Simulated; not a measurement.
# Ga2Na2P4K4, PBE: a self-consistent calculation at fixed positions

Program: an electronic-structure code (development build), plane waves with its own PAW datasets. The cell is a known structure type with other elements put in, then strained and with its atoms displaced. It was generated, and needn't be a real material.

## Input

Lengths are in Å, energies in eV and positions fractional. Keys for the starting density, mixing and convergence are left out.

```yaml
crystal:
  lattice:
    - [0.010526, -0.005185, 6.529634]
    - [6.726467, 0.020155, 0.010781]
    - [3.380135, 7.433604, -3.265267]
  atoms:
    - { symbol: Ga, position: [0.746232, 0.488082, 0.985772] }
    - { symbol: Ga, position: [0.278754, 0.505487, 0.025248] }
    - { symbol: Na, position: [0.301708, 0.974184, 0.014582] }
    - { symbol: Na, position: [0.778124, 0.968991, 0.99378] }
    - { symbol: P, position: [0.633371, 0.606073, 0.214864] }
    - { symbol: P, position: [0.38765, 0.407683, 0.806527] }
    - { symbol: P, position: [0.889119, 0.783936, 0.807898] }
    - { symbol: P, position: [0.128827, 0.199369, 0.202312] }
    - { symbol: K, position: [0.869159, 0.380729, 0.683703] }
    - { symbol: K, position: [0.20633, 0.588806, 0.345447] }
    - { symbol: K, position: [0.682586, 0.083241, 0.332846] }
    - { symbol: K, position: [0.283859, 0.954879, 0.627482] }
kpoints:
  mp_grid: { grid: [3, 3, 3], shift: [0.5, 0.5, 0.0] }
magnetization:
  spin_polarized: false
scf:
  occupations: { method: fermi_dirac }
  lower_state_search: "off"
hamiltonian:
  pseudopotentials: { kind: paw }
  xc: pbe
basis:
  ecutwfc: 420
```

## Result

- Free energy: -19717.6337 eV per cell, -1643.1361 eV per atom (its zero depends on the PAW datasets)
- Energy extrapolated to zero smearing: -19717.6332 eV per cell
- Valence electrons: 100
- k-points at the start of the run: 14
- Spin: not polarised

Electrons near each atom are the smooth valence density's integral over a sphere (radii in Å: Ga 1.40, Na 1.40, P 1.39, K 1.40). The spheres may overlap, only waves up to 11 Å⁻¹ are summed, and the values aren't ionic charges.

| Atom | Electrons |
|---|---|
| Ga 1 | 11.92 |
| Ga 2 | 11.92 |
| Na 3 | 8.35 |
| Na 4 | 8.35 |
| P 5 | 4.34 |
| P 6 | 4.38 |
| P 7 | 4.38 |
| P 8 | 4.35 |
| K 9 | 7.85 |
| K 10 | 7.85 |
| K 11 | 7.84 |
| K 12 | 7.84 |

Long-wave Fourier components of the smooth valence density, as its integral over the cell times exp(-iG·r), in electrons:

| h k l | d, Å | Re | Im |
|---|---|---|---|
| 0 0 1 | 7.421 | 29.0 | -2.04 |
| 0 1 1 | 6.140 | -10.3 | 2.33 |
| 0 1 0 | 6.113 | -9.99 | 0.05 |
| 1 0 -1 | 5.980 | -0.28 | -1.18 |
| 1 0 0 | 5.973 | -0.96 | -1.65 |
| 1 1 0 | 4.693 | 2.98 | -0.51 |
| 1 -1 -1 | 4.678 | -1.50 | -0.29 |
| 0 1 2 | 3.997 | -3.57 | 2.12 |
| 0 1 -1 | 3.974 | -9.31 | 2.63 |
| 1 1 1 | 3.972 | 11.0 | -0.41 |
| 1 -1 -2 | 3.967 | 7.84 | -2.33 |
| 1 1 -1 | 3.961 | -11.6 | 1.91 |
| 1 -1 0 | 3.948 | -7.66 | 1.49 |
| 1 0 -2 | 3.946 | 4.05 | -1.22 |

This state isn't known to be the ground state.
